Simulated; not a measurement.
# Cu2O6C2H4, a composed functional: a self-consistent calculation at fixed positions

Program: an electronic-structure code (development build), plane waves with its own PAW datasets. The cell comes from a database entry, at a slightly scaled volume.

## Input

Lengths are in Å, energies in eV and positions fractional. Keys for the starting density, mixing and convergence are left out.

```yaml
crystal:
  lattice:
    - [3.296303, 0.0, 0.0]
    - [0.0, 6.009625, 0.0]
    - [-1.500104, 0.0, 7.177448]
  atoms:
    - { symbol: Cu, position: [0.5, 0.5, 0.5] }
    - { symbol: Cu, position: [0.5, 0.0, 0.5] }
    - { symbol: O, position: [0.106, 0.75, 0.4409] }
    - { symbol: O, position: [0.894, 0.25, 0.5591] }
    - { symbol: O, position: [0.4246, 0.4397, 0.2293] }
    - { symbol: O, position: [0.5754, 0.9397, 0.7707] }
    - { symbol: O, position: [0.5754, 0.5603, 0.7707] }
    - { symbol: O, position: [0.4246, 0.0603, 0.2293] }
    - { symbol: C, position: [0.4161, 0.25, 0.1517] }
    - { symbol: C, position: [0.5839, 0.75, 0.8483] }
    - { symbol: H, position: [0.399762, 0.25, 0.002705] }
    - { symbol: H, position: [0.600238, 0.75, 0.997295] }
    - { symbol: H, position: [0.048, 0.75, 0.317] }
    - { symbol: H, position: [0.952, 0.25, 0.683] }
kpoints:
  mp_grid: { grid: [6, 3, 3], shift: [0.0, 0.0, 0.0] }
magnetization:
  spin_polarized: false
scf:
  occupations: { method: fermi_dirac }
  lower_state_search: "off"
hamiltonian:
  pseudopotentials: { kind: paw }
  xc: { exchange: slater, correlation: pbe }
basis:
  ecutwfc: 420
```

## Result

- Free energy: -16862.5811 eV per cell, -1204.4701 eV per atom (its zero depends on the PAW datasets)
- Energy extrapolated to zero smearing: -16862.4648 eV per cell
- Valence electrons: 86
- k-points at the start of the run: 20
- Spin: not polarised

Electrons near each atom are the smooth valence density's integral over a sphere (radii in Å: Cu 1.40, O 0.95, C 1.06, H 0.66). The spheres may overlap, only waves up to 11 Å⁻¹ are summed, and the values aren't ionic charges.

| Atom | Electrons |
|---|---|
| Cu 1 | 18.87 |
| Cu 2 | 18.87 |
| O 3 | 5.83 |
| O 4 | 5.83 |
| O 5 | 5.88 |
| O 6 | 5.88 |
| O 7 | 5.88 |
| O 8 | 5.88 |
| C 9 | 5.47 |
| C 10 | 5.47 |
| H 11 | 0.85 |
| H 12 | 0.85 |
| H 13 | 1.27 |
| H 14 | 1.27 |

Long-wave Fourier components of the smooth valence density, as its integral over the cell times exp(-iG·r), in electrons:

| h k l | d, Å | Re | Im |
|---|---|---|---|
| 0 0 1 | 7.177 | -38.4 | 0.00 |
| 0 1 1 | 4.608 | -7.43 | 0.00 |
| 0 1 -1 | 4.608 | 7.43 | 0.00 |
| 0 0 2 | 3.589 | 18.7 | 0.00 |
| 1 0 0 | 3.227 | -42.8 | 0.00 |
| 1 0 -1 | 3.198 | 29.4 | 0.00 |
| 0 1 2 | 3.081 | -12.7 | 0.00 |
| 0 1 -2 | 3.081 | 12.7 | 0.00 |
| 0 2 0 | 3.005 | 26.5 | 0.00 |
| 1 1 0 | 2.843 | -0.03 | 0.00 |
| 1 -1 0 | 2.843 | 0.03 | 0.00 |
| 1 1 -1 | 2.823 | -18.7 | 0.00 |
| 1 -1 -1 | 2.823 | 18.7 | 0.00 |
| 0 2 1 | 2.772 | -21.3 | 0.00 |

This state isn't known to be the ground state.
